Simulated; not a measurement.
# ClNa, a composed functional: a self-consistent calculation at fixed positions

Program: an electronic-structure code (development build), plane waves with its own PAW datasets. The cell is a known structure type with other elements put in, at an estimated volume. It was generated, and needn't be a real material.

## Input

Lengths are in Å, energies in eV and positions fractional. Keys for the starting density, mixing and convergence are left out.

```yaml
crystal:
  lattice:
    - [0.0, 2.824831, 2.824831]
    - [2.824831, 0.0, 2.824831]
    - [2.824831, 2.824831, 0.0]
  atoms:
    - { symbol: Cl, position: [0.0, 0.0, 0.0] }
    - { symbol: Na, position: [0.5, 0.5, 0.5] }
kpoints:
  mp_grid: { grid: [6, 6, 6], shift: [0.0, 0.0, 0.0] }
magnetization:
  spin_polarized: false
scf:
  occupations: { method: methfessel_paxton, width: 0.0258 }
  lower_state_search: "off"
hamiltonian:
  pseudopotentials: { kind: paw }
  xc: { exchange: r2scan, correlation: pbesol }
basis:
  ecutwfc: 500
```

## Result

- Free energy: -2581.2868 eV per cell, -1290.6434 eV per atom (its zero depends on the PAW datasets)
- Energy extrapolated to zero smearing: -2581.2868 eV per cell
- Valence electrons: 16
- k-points at the start of the run: 16
- Spin: not polarised

Electrons near each atom are the smooth valence density's integral over a sphere (radii in Å: Cl 1.28, Na 1.40). The spheres may overlap, only waves up to 11 Å⁻¹ are summed, and the values aren't ionic charges.

| Atom | Electrons |
|---|---|
| Cl 1 | 6.28 |
| Na 2 | 8.23 |

Long-wave Fourier components of the smooth valence density, as its integral over the cell times exp(-iG·r), in electrons:

| h k l | d, Å | Re | Im |
|---|---|---|---|
| 0 0 1 | 3.262 | -2.88 | 0.00 |
| 0 1 0 | 3.262 | -2.88 | 0.00 |
| 1 0 0 | 3.262 | -2.88 | 0.00 |
| 1 1 1 | 3.262 | -2.88 | 0.00 |
| 0 1 1 | 2.825 | 9.74 | 0.00 |
| 1 0 1 | 2.825 | 9.74 | 0.00 |
| 1 1 0 | 2.825 | 9.74 | 0.00 |
| 0 1 -1 | 1.998 | 6.69 | 0.00 |
| 1 0 -1 | 1.998 | 6.69 | 0.00 |
| 1 1 2 | 1.998 | 6.69 | 0.00 |
| 1 -1 0 | 1.998 | 6.69 | 0.00 |
| 1 2 1 | 1.998 | 6.69 | 0.00 |
| 2 1 1 | 1.998 | 6.69 | 0.00 |
| 0 1 2 | 1.703 | -4.04 | 0.00 |

This state isn't known to be the ground state.
